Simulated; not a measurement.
# Ga3Mg3La3, PBE with spin-orbit coupling: a self-consistent calculation at fixed positions

Program: an electronic-structure code (development build), plane waves with its own PAW datasets. The cell is strained, with displaced atoms. It was generated, and needn't be a real material.

## Input

Lengths are in Å, energies in eV and positions fractional. Keys for the starting density, mixing and convergence are left out.

```yaml
crystal:
  lattice:
    - [7.63153, -0.022228, -0.038759]
    - [-3.835015, 6.620778, -0.042367]
    - [-0.023433, -0.043106, 4.527961]
  atoms:
    - { symbol: Ga, position: [0.338772, 0.679455, 0.445801] }
    - { symbol: Ga, position: [0.684152, 0.367067, 0.457414] }
    - { symbol: Ga, position: [0.984951, 0.996662, 0.045536] }
    - { symbol: Mg, position: [0.250195, 0.026706, 0.539328] }
    - { symbol: Mg, position: [0.789142, 0.756242, 0.493357] }
    - { symbol: Mg, position: [0.011077, 0.31958, 0.438933] }
    - { symbol: La, position: [0.552938, 0.990387, 0.994348] }
    - { symbol: La, position: [0.423256, 0.445396, 0.974323] }
    - { symbol: La, position: [0.01862, 0.608682, 0.019517] }
kpoints:
  mp_grid: { grid: [3, 3, 4], shift: [0.0, 0.0, 0.5] }
magnetization:
  noncollinear: true
  spin_orbit: true
scf:
  occupations: { method: fermi_dirac }
hamiltonian:
  pseudopotentials: { kind: paw_fr }
  xc: pbe
basis:
  ecutwfc: 420
```

## Result

- Free energy: -35890.2252 eV per cell, -3987.8028 eV per atom (its zero depends on the PAW datasets)
- Energy extrapolated to zero smearing: -35890.1668 eV per cell
- Valence electrons: 102
- k-points at the start of the run: 18
- Spin: spinor wavefunctions, with every site's spin moment under 0.01 μB

Electrons near each atom are the smooth valence density's integral over a sphere (radii in Å: Ga 1.40, Mg 1.40, La 1.40). The spheres may overlap, only waves up to 11 Å⁻¹ are summed, and the values aren't ionic charges.

| Atom | Electrons |
|---|---|
| Ga 1 | 12.18 |
| Ga 2 | 12.08 |
| Ga 3 | 11.97 |
| Mg 4 | 8.93 |
| Mg 5 | 9.00 |
| Mg 6 | 9.03 |
| La 7 | 8.21 |
| La 8 | 8.22 |
| La 9 | 8.29 |

Long-wave Fourier components of the smooth valence density, as its integral over the cell times exp(-iG·r), in electrons:

| h k l | d, Å | Re | Im |
|---|---|---|---|
| 1 -1 0 | 6.626 | 0.92 | -2.47 |
| 0 1 0 | 6.609 | -2.03 | 4.63 |
| 1 0 0 | 6.592 | 4.78 | -1.17 |
| 0 0 1 | 4.527 | -14.4 | -10.7 |
| 1 -2 0 | 3.825 | 17.4 | -6.82 |
| 2 -1 0 | 3.816 | 18.7 | 5.56 |
| 1 1 0 | 3.806 | 12.1 | -5.95 |
| 0 1 -1 | 3.768 | 12.1 | -2.64 |
| 1 0 -1 | 3.764 | 3.00 | 3.83 |
| 1 -1 1 | 3.739 | 13.0 | 6.25 |
| 1 -1 -1 | 3.737 | 3.75 | 1.43 |
| 0 1 1 | 3.702 | 11.7 | 4.16 |
| 1 0 1 | 3.700 | 7.26 | -5.34 |
| 2 -2 0 | 3.313 | 3.04 | -8.38 |

This state isn't known to be the ground state.
